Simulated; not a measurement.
# SnZr2Sb3, r2SCAN: a self-consistent calculation at fixed positions

Program: an electronic-structure code (development build), plane waves with its own PAW datasets. The cell is a known structure type with other elements put in, at an estimated volume, with no exact symmetry. It was generated, and needn't be a real material.

## Input

Lengths are in Å, energies in eV and positions fractional. Keys for the starting density, mixing and convergence are left out.

```yaml
crystal:
  lattice:
    - [4.12697028, -0.05200301, 0.13504039]
    - [-0.05200301, 4.08480851, -0.15351454]
    - [0.29805593, -0.33883176, 8.72988413]
  atoms:
    - { symbol: Sn, position: [0.005912, 0.020285, 0.006363] }
    - { symbol: Zr, position: [0.009716, 0.498298, 0.726839] }
    - { symbol: Zr, position: [0.51728, 0.018025, 0.263606] }
    - { symbol: Sb, position: [0.487782, 0.500306, 0.992712] }
    - { symbol: Sb, position: [0.957801, 0.521052, 0.394242] }
    - { symbol: Sb, position: [0.484475, 0.997652, 0.613996] }
kpoints:
  mp_grid: { grid: [5, 5, 2], shift: [0.0, 0.0, 0.5] }
magnetization:
  spin_polarized: false
scf:
  occupations: { method: methfessel_paxton, width: 0.1204 }
  lower_state_search: "off"
hamiltonian:
  pseudopotentials: { kind: paw }
  xc: r2scan
basis:
  ecutwfc: 500
```

## Result

- Free energy: -33929.1136 eV per cell, -5654.8523 eV per atom (its zero depends on the PAW datasets)
- Energy extrapolated to zero smearing: -33929.1136 eV per cell
- Valence electrons: 83
- k-points at the start of the run: 25
- Spin: not polarised

Electrons near each atom are the smooth valence density's integral over a sphere (radii in Å: Sn 1.40, Zr 1.40, Sb 1.40). The spheres may overlap, only waves up to 11 Å⁻¹ are summed, and the values aren't ionic charges.

| Atom | Electrons |
|---|---|
| Sn 1 | 12.43 |
| Zr 2 | 9.93 |
| Zr 3 | 9.92 |
| Sb 4 | 13.28 |
| Sb 5 | 13.19 |
| Sb 6 | 13.20 |

Long-wave Fourier components of the smooth valence density, as its integral over the cell times exp(-iG·r), in electrons:

| h k l | d, Å | Re | Im |
|---|---|---|---|
| 0 0 1 | 8.697 | 2.82 | 0.59 |
| 0 0 2 | 4.349 | 9.99 | -0.99 |
| 1 0 0 | 4.119 | -1.07 | 1.01 |
| 0 1 0 | 4.075 | -0.82 | -0.61 |
| 1 0 1 | 3.821 | 2.38 | -1.91 |
| 0 1 -1 | 3.801 | -0.07 | -0.14 |
| 1 0 -1 | 3.632 | -4.85 | -2.90 |
| 0 1 1 | 3.588 | -0.18 | -4.12 |
| 1 0 2 | 3.093 | -3.14 | 12.4 |
| 0 1 -2 | 3.092 | -0.82 | 16.5 |
| 1 -1 0 | 2.929 | -11.4 | -2.26 |
| 0 0 3 | 2.899 | 28.3 | -0.08 |
| 1 0 -2 | 2.897 | 3.45 | -13.5 |
| 0 1 2 | 2.868 | -2.72 | -15.7 |

This state isn't known to be the ground state.
